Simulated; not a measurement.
# I6Cs2Pd, PBE: a self-consistent calculation at fixed positions

Program: an electronic-structure code (development build), plane waves with its own PAW datasets. The cell is a known structure type with other elements put in, at an estimated volume. It was generated, and needn't be a real material.

## Input

Lengths are in Å, energies in eV and positions fractional. Keys for the starting density, mixing and convergence are left out.

```yaml
crystal:
  lattice:
    - [0.0, 5.712242, 5.712242]
    - [5.712242, 0.0, 5.712242]
    - [5.712242, 5.712242, 0.0]
  atoms:
    - { symbol: I, position: [0.7647, 0.2353, 0.2353] }
    - { symbol: I, position: [0.2353, 0.7647, 0.2353] }
    - { symbol: I, position: [0.2353, 0.7647, 0.7647] }
    - { symbol: I, position: [0.7647, 0.2353, 0.7647] }
    - { symbol: I, position: [0.2353, 0.2353, 0.7647] }
    - { symbol: I, position: [0.7647, 0.7647, 0.2353] }
    - { symbol: Cs, position: [0.25, 0.25, 0.25] }
    - { symbol: Cs, position: [0.75, 0.75, 0.75] }
    - { symbol: Pd, position: [0.0, 0.0, 0.0] }
kpoints:
  mp_grid: { grid: [3, 3, 3], shift: [0.0, 0.0, 0.0] }
magnetization:
  spin_polarized: false
scf:
  occupations: { method: gaussian, width: 0.1977 }
  lower_state_search: "off"
hamiltonian:
  pseudopotentials: { kind: paw }
  xc: pbe
basis:
  ecutwfc: 420
```

## Result

- Free energy: -63398.9872 eV per cell, -7044.3319 eV per atom (its zero depends on the PAW datasets)
- Energy extrapolated to zero smearing: -63398.9731 eV per cell
- Valence electrons: 138
- k-points at the start of the run: 4
- Spin: not polarised

Electrons near each atom are the smooth valence density's integral over a sphere (radii in Å: I 1.40, Cs 1.40, Pd 1.40). The spheres may overlap, only waves up to 11 Å⁻¹ are summed, and the values aren't ionic charges.

| Atom | Electrons |
|---|---|
| I 1 | 15.07 |
| I 2 | 15.07 |
| I 3 | 15.07 |
| I 4 | 15.07 |
| I 5 | 15.07 |
| I 6 | 15.07 |
| Cs 7 | 6.68 |
| Cs 8 | 6.68 |
| Pd 9 | 17.29 |

Long-wave Fourier components of the smooth valence density, as its integral over the cell times exp(-iG·r), in electrons:

| h k l | d, Å | Re | Im |
|---|---|---|---|
| 0 0 1 | 6.596 | 24.6 | 0.00 |
| 0 1 0 | 6.596 | 24.6 | 0.00 |
| 1 0 0 | 6.596 | 24.6 | 0.00 |
| 1 1 1 | 6.596 | 24.6 | 0.00 |
| 0 1 1 | 5.712 | 32.3 | 0.00 |
| 1 0 1 | 5.712 | 32.3 | 0.00 |
| 1 1 0 | 5.712 | 32.3 | 0.00 |
| 0 1 -1 | 4.039 | -1.04 | 0.00 |
| 1 0 -1 | 4.039 | -1.04 | 0.00 |
| 1 1 2 | 4.039 | -1.04 | 0.00 |
| 1 2 1 | 4.039 | -1.04 | 0.00 |
| 1 -1 0 | 4.039 | -1.04 | 0.00 |
| 2 1 1 | 4.039 | -1.04 | 0.00 |
| 0 1 2 | 3.445 | 10.7 | 0.00 |

This state isn't known to be the ground state.
